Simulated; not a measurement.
# Nd2S4Rb2, PBE: a self-consistent calculation at fixed positions

Program: an electronic-structure code (development build), plane waves with its own PAW datasets. The cell is a slab in vacuum. It was generated, and needn't be a real material.

## Input

Lengths are in Å, energies in eV and positions fractional. Keys for the starting density, mixing and convergence are left out.

```yaml
crystal:
  lattice:
    - [4.321866, 0.0, 0.0]
    - [2.163743, 3.752185, 0.0]
    - [0.0, 0.0, 28.062064]
  atoms:
    - { symbol: Nd, position: [0.458682, 0.32615, 0.104865], spin: 3.0 }
    - { symbol: Nd, position: [0.012516, 0.05276, 0.375217], spin: 3.0 }
    - { symbol: S, position: [0.012212, 0.019431, 0.146759] }
    - { symbol: S, position: [0.750032, 0.637391, 0.432319] }
    - { symbol: S, position: [0.720456, 0.721703, 0.03757] }
    - { symbol: S, position: [0.405289, 0.359379, 0.320529] }
    - { symbol: Rb, position: [0.738297, 0.729286, 0.236556] }
    - { symbol: Rb, position: [0.358632, 0.354659, 0.513573] }
kpoints:
  mp_grid: { grid: [5, 5, 1], shift: [0.0, 0.0, 0.0] }
magnetization:
  spin_polarized: true
scf:
  occupations: { method: fermi_dirac, width: 0.0776 }
hamiltonian:
  pseudopotentials: { kind: paw }
  xc: pbe
basis:
  ecutwfc: 420
```

## Result

- Free energy: -24816.0799 eV per cell, -3102.0100 eV per atom (its zero depends on the PAW datasets)
- Energy extrapolated to zero smearing: -24816.0234 eV per cell
- Valence electrons: 70
- k-points at the start of the run: 13
- Spin: collinear
- Total spin moment of the cell: about 5.9 μB

Electrons near each atom are the smooth valence density's integral over a sphere (radii in Å: Nd 1.40, S 1.32, Rb 1.40). The spheres may overlap, only waves up to 11 Å⁻¹ are summed, and the values aren't ionic charges. The spin moments are the program's own, from other spheres that don't overlap.

| Atom | Electrons | Spin moment, μB |
|---|---|---|
| Nd 1 | 11.54 | 2.93 |
| Nd 2 | 11.46 | 3.17 |
| S 3 | 5.48 | -0.06 |
| S 4 | 5.32 | -0.03 |
| S 5 | 5.04 | -0.44 |
| S 6 | 5.32 | -0.04 |
| Rb 7 | 7.46 | 0.00 |
| Rb 8 | 7.45 | 0.01 |

Long-wave Fourier components of the smooth valence density, as its integral over the cell times exp(-iG·r), in electrons:

| h k l | d, Å | Re | Im |
|---|---|---|---|
| 0 0 1 | 28.062 | -5.46 | -40.3 |
| 0 0 2 | 14.031 | 7.22 | -1.64 |
| 0 0 3 | 9.354 | -2.95 | -20.6 |
| 0 0 4 | 7.016 | -11.1 | -6.98 |
| 0 0 5 | 5.612 | -6.46 | 4.90 |
| 0 0 6 | 4.677 | -2.59 | -5.28 |
| 0 0 7 | 4.009 | -7.14 | 13.5 |
| 0 1 0 | 3.752 | -1.64 | -5.91 |
| 1 1 0 | 3.746 | 0.77 | 8.10 |
| 1 0 0 | 3.744 | -3.49 | 3.47 |
| 0 1 1 | 3.719 | -2.22 | 0.11 |
| 0 1 -1 | 3.719 | 1.21 | 4.96 |
| 1 1 1 | 3.713 | 0.74 | -0.20 |
| 1 1 -1 | 3.713 | -4.32 | 5.01 |

This state isn't known to be the ground state. An open f shell has many self-consistent states, and a run often ends in a higher one.
